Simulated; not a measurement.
# CdMg6, r2SCAN: a self-consistent calculation at fixed positions

Program: an electronic-structure code (development build), plane waves with its own PAW datasets. The cell is a crystal's, with a point defect. It was generated, and needn't be a real material.

## Input

Lengths are in Å, energies in eV and positions fractional. Keys for the starting density, mixing and convergence are left out.

```yaml
crystal:
  lattice:
    - [6.29417, 0.007872, 0.003006]
    - [-3.140267, 5.486175, 0.00541]
    - [0.002416, 0.006415, 5.103498]
  atoms:
    - { symbol: Cd, position: [0.309581, 0.649568, 0.26002] }
    - { symbol: Mg, position: [0.838779, 0.636636, 0.275301] }
    - { symbol: Mg, position: [0.155056, 0.799268, 0.77284] }
    - { symbol: Mg, position: [0.341383, 0.117052, 0.222719] }
    - { symbol: Mg, position: [0.133461, 0.337389, 0.778007] }
    - { symbol: Mg, position: [0.873407, 0.255143, 0.181619] }
    - { symbol: Mg, position: [0.677635, 0.851034, 0.765003] }
kpoints:
  mp_grid: { grid: [4, 4, 4], shift: [0.0, 0.5, 0.5] }
magnetization:
  spin_polarized: false
scf:
  occupations: { method: fermi_dirac }
  lower_state_search: "off"
hamiltonian:
  pseudopotentials: { kind: paw }
  xc: r2scan
basis:
  ecutwfc: 500
```

## Result

- Free energy: -19824.6256 eV per cell, -2832.0894 eV per atom (its zero depends on the PAW datasets)
- Energy extrapolated to zero smearing: -19824.5779 eV per cell
- Valence electrons: 80
- k-points at the start of the run: 32
- Spin: not polarised

Electrons near each atom are the smooth valence density's integral over a sphere (radii in Å: Cd 1.40, Mg 1.40). The spheres may overlap, only waves up to 11 Å⁻¹ are summed, and the values aren't ionic charges.

| Atom | Electrons |
|---|---|
| Cd 1 | 18.83 |
| Mg 2 | 8.89 |
| Mg 3 | 8.89 |
| Mg 4 | 8.81 |
| Mg 5 | 8.89 |
| Mg 6 | 9.01 |
| Mg 7 | 8.78 |

Long-wave Fourier components of the smooth valence density, as its integral over the cell times exp(-iG·r), in electrons:

| h k l | d, Å | Re | Im |
|---|---|---|---|
| 0 1 0 | 5.490 | -6.59 | 14.0 |
| 1 0 0 | 5.466 | 6.51 | -15.8 |
| 1 -1 0 | 5.455 | -10.7 | 12.9 |
| 0 0 1 | 5.104 | 6.18 | -16.4 |
| 0 1 1 | 3.743 | 1.33 | 6.16 |
| 1 0 1 | 3.734 | -1.58 | 6.53 |
| 0 1 -1 | 3.733 | 3.30 | -16.9 |
| 1 -1 -1 | 3.728 | 3.26 | -8.54 |
| 1 0 -1 | 3.727 | 6.55 | -6.97 |
| 1 -1 1 | 3.726 | -7.21 | 13.2 |
| 1 1 0 | 3.167 | -2.75 | -2.63 |
| 1 -2 0 | 3.161 | 1.71 | -6.25 |
| 2 -1 0 | 3.147 | -0.96 | 7.12 |
| 0 2 0 | 2.745 | -21.4 | -8.45 |

This state isn't known to be the ground state.
